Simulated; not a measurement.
# Pb4Fe3O8Sb, PBE: a self-consistent calculation at fixed positions

Program: an electronic-structure code (development build), plane waves with its own PAW datasets. The cell is a crystal's, with a point defect. It was generated, and needn't be a real material.

## Input

Lengths are in Å, energies in eV and positions fractional. Keys for the starting density, mixing and convergence are left out.

```yaml
crystal:
  lattice:
    - [3.967643, -0.018212, -0.204043]
    - [-0.018212, 3.719755, 0.048584]
    - [-0.796914, 0.18975, 14.821228]
  atoms:
    - { symbol: Pb, position: [0.996741, 0.98376, 0.996203] }
    - { symbol: Pb, position: [0.012272, 0.00536, 0.235768] }
    - { symbol: Pb, position: [0.02006, 0.990019, 0.499008] }
    - { symbol: Pb, position: [0.006114, 0.995388, 0.747577] }
    - { symbol: Fe, position: [0.499432, 0.535916, 0.364456] }
    - { symbol: Fe, position: [0.504271, 0.513759, 0.617873] }
    - { symbol: Fe, position: [0.503645, 0.512409, 0.868363] }
    - { symbol: O, position: [0.491216, 0.998886, 0.33762] }
    - { symbol: O, position: [0.016723, 0.47284, 0.341072] }
    - { symbol: O, position: [0.497228, 0.50284, 0.473415] }
    - { symbol: O, position: [0.506311, 0.995985, 0.603996] }
    - { symbol: O, position: [0.009147, 0.513283, 0.60299] }
    - { symbol: O, position: [0.493856, 0.516949, 0.746162] }
    - { symbol: O, position: [0.507687, 0.993057, 0.916613] }
    - { symbol: O, position: [0.995199, 0.474058, 0.91889] }
    - { symbol: Sb, position: [0.477863, 0.497349, 0.118457] }
kpoints:
  mp_grid: { grid: [5, 5, 2], shift: [0.5, 0.5, 0.0] }
magnetization:
  spin_polarized: false
scf:
  occupations: { method: cold, width: 0.0791 }
  lower_state_search: "off"
hamiltonian:
  pseudopotentials: { kind: paw }
  xc: pbe
total_charge: -1
basis:
  ecutwfc: 420
```

## Result

- Free energy: -72068.4212 eV per cell, -4504.2763 eV per atom (its zero depends on the PAW datasets)
- Energy extrapolated to zero smearing: -72068.4191 eV per cell
- Valence electrons: 168
- k-points at the start of the run: 26
- Spin: not polarised

Electrons near each atom are the smooth valence density's integral over a sphere (radii in Å: Pb 1.40, Fe 1.40, O 0.95, Sb 1.40). The spheres may overlap, only waves up to 11 Å⁻¹ are summed, and the values aren't ionic charges.

| Atom | Electrons |
|---|---|
| Pb 1 | 12.24 |
| Pb 2 | 12.04 |
| Pb 3 | 11.96 |
| Pb 4 | 11.84 |
| Fe 5 | 17.42 |
| Fe 6 | 16.77 |
| Fe 7 | 16.34 |
| O 8 | 5.72 |
| O 9 | 5.63 |
| O 10 | 5.77 |
| O 11 | 5.73 |
| O 12 | 5.67 |
| O 13 | 5.68 |
| O 14 | 5.69 |
| O 15 | 5.68 |
| Sb 16 | 13.16 |

Long-wave Fourier components of the smooth valence density, as its integral over the cell times exp(-iG·r), in electrons:

| h k l | d, Å | Re | Im |
|---|---|---|---|
| 0 0 1 | 14.757 | -11.0 | 8.66 |
| 0 0 2 | 7.379 | 3.14 | 10.2 |
| 0 0 3 | 4.919 | 9.81 | 14.2 |
| 1 0 0 | 3.951 | -22.0 | -3.75 |
| 1 0 -1 | 3.920 | 9.72 | 6.53 |
| 1 0 1 | 3.720 | 4.72 | -4.35 |
| 0 1 0 | 3.719 | -21.6 | 5.90 |
| 0 0 4 | 3.689 | -22.6 | -5.11 |
| 1 0 -2 | 3.646 | 2.65 | 5.55 |
| 0 1 1 | 3.628 | 5.62 | -7.85 |
| 0 1 -1 | 3.585 | 8.10 | 3.16 |
| 0 1 2 | 3.355 | -0.43 | -3.75 |
| 1 0 2 | 3.341 | 0.45 | -4.40 |
| 0 1 -2 | 3.288 | 1.83 | 5.28 |

This state isn't known to be the ground state.
